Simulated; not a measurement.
# Cr2Si2O6, LDA: a self-consistent calculation at fixed positions

Program: an electronic-structure code (development build), plane waves with its own PAW datasets. The cell is a known structure type with other elements put in, at an estimated volume. It was generated, and needn't be a real material.

## Input

Lengths are in Å, energies in eV and positions fractional. Keys for the starting density, mixing and convergence are left out.

```yaml
crystal:
  lattice:
    - [2.36765438, 4.10089137, 0.0]
    - [-2.36765438, 4.10089137, 0.0]
    - [0.0, -2.73392758, 4.90079864]
  atoms:
    - { symbol: Cr, position: [0.0, 0.0, 0.0] }
    - { symbol: Cr, position: [0.5, 0.5, 0.5] }
    - { symbol: Si, position: [0.25, 0.25, 0.75] }
    - { symbol: Si, position: [0.75, 0.75, 0.25] }
    - { symbol: O, position: [0.55201, 0.25, 0.75] }
    - { symbol: O, position: [0.94799, 0.55201, 0.75] }
    - { symbol: O, position: [0.25, 0.94799, 0.75] }
    - { symbol: O, position: [0.44799, 0.75, 0.25] }
    - { symbol: O, position: [0.05201, 0.44799, 0.25] }
    - { symbol: O, position: [0.75, 0.05201, 0.25] }
kpoints:
  mp_grid: { grid: [5, 5, 4], shift: [0.5, 0.5, 0.0] }
magnetization:
  spin_polarized: false
scf:
  occupations: { method: fermi_dirac, width: 0.0136 }
  lower_state_search: "off"
hamiltonian:
  pseudopotentials: { kind: paw }
  xc: lda
basis:
  ecutwfc: 420
```

## Result

- Free energy: -11191.7746 eV per cell, -1119.1775 eV per atom (its zero depends on the PAW datasets)
- Energy extrapolated to zero smearing: -11191.7699 eV per cell
- Valence electrons: 72
- k-points at the start of the run: 33
- Spin: not polarised

Electrons near each atom are the smooth valence density's integral over a sphere (radii in Å: Cr 1.40, Si 1.40, O 0.95). The spheres may overlap, only waves up to 11 Å⁻¹ are summed, and the values aren't ionic charges.

| Atom | Electrons |
|---|---|
| Cr 1 | 13.81 |
| Cr 2 | 13.81 |
| Si 3 | 9.31 |
| Si 4 | 9.31 |
| O 5 | 5.98 |
| O 6 | 5.98 |
| O 7 | 5.98 |
| O 8 | 5.98 |
| O 9 | 5.98 |
| O 10 | 5.98 |

Long-wave Fourier components of the smooth valence density, as its integral over the cell times exp(-iG·r), in electrons:

| h k l | d, Å | Re | Im |
|---|---|---|---|
| 0 1 -1 | 3.581 | 14.3 | 0.00 |
| 1 0 -1 | 3.581 | 14.3 | 0.00 |
| 1 1 0 | 3.581 | 14.3 | 0.00 |
| 0 1 1 | 2.737 | 22.3 | 0.00 |
| 1 0 1 | 2.737 | 22.3 | 0.00 |
| 1 1 -2 | 2.737 | 22.3 | 0.00 |
| 0 0 2 | 2.450 | -8.22 | 0.00 |
| 1 2 -1 | 2.368 | 5.62 | 0.00 |
| 1 -1 0 | 2.368 | 5.62 | 0.00 |
| 2 1 -1 | 2.368 | 5.62 | 0.00 |
| 1 2 0 | 2.132 | 16.6 | 0.00 |
| 1 2 -2 | 2.132 | -16.6 | 0.00 |
| 1 -1 1 | 2.132 | 16.6 | 0.00 |
| 1 -1 -1 | 2.132 | -16.6 | 0.00 |

This state isn't known to be the ground state.
